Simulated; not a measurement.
# TmF3Rb, PBE +U: a self-consistent calculation at fixed positions

Program: an electronic-structure code (development build), plane waves with its own PAW datasets. The cell is a known structure type with other elements put in, at an estimated volume. It was generated, and needn't be a real material.

## Input

Lengths are in Å, energies in eV and positions fractional. Keys for the starting density, mixing and convergence are left out.

```yaml
crystal:
  lattice:
    - [4.76961631, 0.0, 0.0]
    - [0.0, 4.76961631, 0.0]
    - [0.0, 0.0, 4.76961631]
  atoms:
    - { symbol: Tm, position: [0.0, 0.0, 0.0], spin: 1.0 }
    - { symbol: F, position: [0.5, 0.0, 0.0] }
    - { symbol: F, position: [0.0, 0.5, 0.0] }
    - { symbol: F, position: [0.0, 0.0, 0.5] }
    - { symbol: Rb, position: [0.5, 0.5, 0.5] }
kpoints:
  mp_grid: { grid: [4, 4, 4], shift: [0.5, 0.5, 0.5] }
magnetization:
  spin_polarized: true
scf:
  occupations: { method: fermi_dirac, width: 0.0956 }
hamiltonian:
  pseudopotentials: { kind: paw }
  xc: pbe
  hubbard:
    projectors: all-electron-ortho-atomic
    sites: [{ species: Tm, l: f, u_eff: 6.64 }]
basis:
  ecutwfc: 420
```

## Result

- Free energy: -18611.7175 eV per cell, -3722.3435 eV per atom (its zero depends on the PAW datasets)
- Energy extrapolated to zero smearing: -18611.7173 eV per cell
- Valence electrons: 53
- k-points at the start of the run: 32 (the crystal's symmetry wasn't imposed)
- Spin: collinear
- Total spin moment of the cell: about 1.0 μB

Electrons near each atom are the smooth valence density's integral over a sphere (radii in Å: Tm 1.40, F 0.96, Rb 1.40). The spheres may overlap, only waves up to 11 Å⁻¹ are summed, and the values aren't ionic charges. The spin moments are the program's own, from other spheres that don't overlap.

| Atom | Electrons | Spin moment, μB |
|---|---|---|
| Tm 1 | 20.98 | 0.99 |
| F 2 | 6.69 | 0.00 |
| F 3 | 6.69 | 0.00 |
| F 4 | 6.69 | 0.00 |
| Rb 5 | 7.38 | 0.00 |

Eigenvalues of the Hubbard occupation matrices (spin up; spin down):

- Tm 1 4f: 1.00 1.00 1.00 1.00 1.00 1.00 1.00; 0.00 1.00 1.00 1.00 1.00 1.00 1.00

Long-wave Fourier components of the smooth valence density, as its integral over the cell times exp(-iG·r), in electrons:

| h k l | d, Å | Re | Im |
|---|---|---|---|
| 0 0 1 | 4.770 | 19.5 | 0.00 |
| 0 1 0 | 4.770 | 19.5 | 0.00 |
| 1 0 0 | 4.770 | 19.5 | 0.00 |
| 0 1 1 | 3.373 | 15.8 | 0.00 |
| 0 1 -1 | 3.373 | 15.8 | 0.00 |
| 1 0 1 | 3.373 | 15.8 | 0.00 |
| 1 0 -1 | 3.373 | 15.8 | 0.00 |
| 1 1 0 | 3.373 | 15.8 | 0.00 |
| 1 -1 0 | 3.373 | 15.8 | 0.00 |
| 1 1 1 | 2.754 | -4.33 | 0.00 |
| 1 1 -1 | 2.754 | -4.32 | 0.00 |
| 1 -1 1 | 2.754 | -4.32 | 0.00 |
| 1 -1 -1 | 2.754 | -4.32 | 0.00 |
| 0 0 2 | 2.385 | 30.9 | 0.00 |

This state isn't known to be the ground state. An open f shell has many self-consistent states, and a run often ends in a higher one.
